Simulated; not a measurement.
# Bi2Fe2O6, a composed functional: a self-consistent calculation at fixed positions

Program: an electronic-structure code (development build), plane waves with its own PAW datasets. The cell matches entry 2102918 of the Crystallography Open Database, at 1.023 times its volume per atom.

## Input

Lengths are in Å, energies in eV and positions fractional. Keys for the starting density, mixing and convergence are left out.

```yaml
crystal:
  lattice:
    - [2.83023965, 1.63404263, 4.69560701]
    - [-2.83023965, 1.63404263, 4.69560701]
    - [0.0, -3.26808526, 4.69560701]
  atoms:
    - { symbol: Bi, position: [0.0, 0.0, 0.0] }
    - { symbol: Bi, position: [0.5, 0.5, 0.5] }
    - { symbol: Fe, position: [0.22288, 0.22288, 0.22288] }
    - { symbol: Fe, position: [0.72288, 0.72288, 0.72288] }
    - { symbol: O, position: [0.40564, 0.52224, 0.93844] }
    - { symbol: O, position: [0.93844, 0.40564, 0.52224] }
    - { symbol: O, position: [0.52224, 0.93844, 0.40564] }
    - { symbol: O, position: [0.43844, 0.02224, 0.90564] }
    - { symbol: O, position: [0.02224, 0.90564, 0.43844] }
    - { symbol: O, position: [0.90564, 0.43844, 0.02224] }
kpoints:
  mp_grid: { grid: [4, 4, 4], shift: [0.5, 0.5, 0.5] }
magnetization:
  spin_polarized: false
scf:
  occupations: { method: fermi_dirac, width: 0.0197 }
  lower_state_search: "off"
hamiltonian:
  pseudopotentials: { kind: paw }
  xc: { exchange: { pbe: 0.21, rpbe: 0.79 }, correlation: pbe }
basis:
  ecutwfc: 420
```

## Result

- Free energy: -37193.9875 eV per cell, -3719.3988 eV per atom (its zero depends on the PAW datasets)
- Energy extrapolated to zero smearing: -37193.9799 eV per cell
- Valence electrons: 98
- k-points at the start of the run: 10
- Spin: not polarised

Electrons near each atom are the smooth valence density's integral over a sphere (radii in Å: Bi 1.40, Fe 1.40, O 0.95). The spheres may overlap, only waves up to 11 Å⁻¹ are summed, and the values aren't ionic charges.

| Atom | Electrons |
|---|---|
| Bi 1 | 12.54 |
| Bi 2 | 12.54 |
| Fe 3 | 15.92 |
| Fe 4 | 15.92 |
| O 5 | 5.60 |
| O 6 | 5.60 |
| O 7 | 5.60 |
| O 8 | 5.60 |
| O 9 | 5.60 |
| O 10 | 5.60 |

Long-wave Fourier components of the smooth valence density, as its integral over the cell times exp(-iG·r), in electrons:

| h k l | d, Å | Re | Im |
|---|---|---|---|
| 1 0 1 | 4.024 | -10.8 | -15.2 |
| 0 1 1 | 4.024 | -10.8 | -15.2 |
| 1 1 0 | 4.024 | -10.8 | -15.2 |
| 1 1 2 | 2.860 | 27.1 | 7.93 |
| 2 1 1 | 2.860 | 27.1 | 7.93 |
| 1 2 1 | 2.860 | 27.1 | 7.93 |
| 1 -1 0 | 2.830 | 27.1 | 0.00 |
| 0 1 -1 | 2.830 | 27.1 | 0.00 |
| 1 0 -1 | 2.830 | 27.1 | 0.00 |
| 1 0 2 | 2.424 | 7.78 | -6.90 |
| 2 0 1 | 2.424 | -7.78 | 6.90 |
| 2 1 0 | 2.424 | 7.78 | -6.90 |
| 0 1 2 | 2.424 | -7.78 | 6.90 |
| 0 2 1 | 2.424 | 7.78 | -6.90 |

This state isn't known to be the ground state.
